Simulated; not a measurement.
# ReTiH3CaNi, PBE +U: a self-consistent calculation at fixed positions

Program: an electronic-structure code (development build), plane waves with its own PAW datasets. The cell is a stack of two films. It was generated, and needn't be a real material.

## Input

Lengths are in Å, energies in eV and positions fractional. Keys for the starting density, mixing and convergence are left out.

```yaml
crystal:
  lattice:
    - [3.339208, -0.019806, 0.004333]
    - [-0.023632, 3.951687, 0.02337]
    - [0.008318, 0.037598, 6.36928]
  atoms:
    - { symbol: Re, position: [0.855819, 0.525709, 0.169587] }
    - { symbol: Ti, position: [0.353379, 0.025255, 0.157015] }
    - { symbol: H, position: [0.564029, 0.77533, 0.799057] }
    - { symbol: H, position: [0.067371, 0.287085, 0.78617] }
    - { symbol: H, position: [0.086722, 0.799853, 0.531406] }
    - { symbol: Ca, position: [0.580135, 0.287582, 0.540597] }
    - { symbol: Ni, position: [0.092628, 0.819359, 0.81025] }
kpoints:
  mp_grid: { grid: [5, 5, 3], shift: [0.5, 0.5, 0.0] }
magnetization:
  spin_polarized: false
scf:
  occupations: { method: fermi_dirac }
  lower_state_search: "off"
hamiltonian:
  pseudopotentials: { kind: paw }
  xc: pbe
  hubbard:
    projectors: all-electron-ortho-atomic
    sites:
      - { species: Ni, l: d, u_eff: 1.03 }
      - { species: Re, l: d, u_eff: 2.31 }
      - { species: Ti, l: d, u_eff: 3.6 }
basis:
  ecutwfc: 420
```

## Result

- Free energy: -21063.4080 eV per cell, -3009.0583 eV per atom (its zero depends on the PAW datasets)
- Energy extrapolated to zero smearing: -21063.3475 eV per cell
- Valence electrons: 58
- k-points at the start of the run: 38
- Spin: not polarised

Electrons near each atom are the smooth valence density's integral over a sphere (radii in Å: Re 1.40, Ti 1.40, H 0.66, Ca 1.40, Ni 1.38). The spheres may overlap, only waves up to 11 Å⁻¹ are summed, and the values aren't ionic charges.

| Atom | Electrons |
|---|---|
| Re 1 | 13.78 |
| Ti 2 | 11.07 |
| H 3 | 0.67 |
| H 4 | 0.61 |
| H 5 | 0.61 |
| Ca 6 | 8.69 |
| Ni 7 | 17.86 |

Eigenvalues of the Hubbard occupation matrices (for one spin):

- Re 1 5d: 0.55 0.58 0.67 0.73 0.75
- Ti 2 3d: 0.16 0.21 0.28 0.34 0.40
- Ni 7 3d: 0.80 0.85 0.91 0.94 0.96

Long-wave Fourier components of the smooth valence density, as its integral over the cell times exp(-iG·r), in electrons:

| h k l | d, Å | Re | Im |
|---|---|---|---|
| 0 0 1 | 6.369 | 9.66 | -0.49 |
| 0 1 0 | 3.951 | 3.14 | 8.12 |
| 0 1 1 | 3.376 | -7.16 | 16.9 |
| 0 1 -1 | 3.340 | 13.7 | 3.17 |
| 1 0 0 | 3.339 | 8.14 | -4.28 |
| 0 0 2 | 3.184 | -13.4 | -7.33 |
| 1 0 1 | 2.961 | 15.6 | 3.51 |
| 1 0 -1 | 2.954 | 1.08 | -13.7 |
| 1 -1 0 | 2.566 | -9.19 | -27.9 |
| 1 1 0 | 2.535 | 4.32 | 0.74 |
| 0 1 2 | 2.494 | -13.2 | -7.76 |
| 0 1 -2 | 2.465 | 6.18 | -15.3 |
| 1 -1 -1 | 2.384 | -4.47 | -7.95 |
| 1 -1 1 | 2.375 | -0.04 | -1.69 |

This state isn't known to be the ground state.
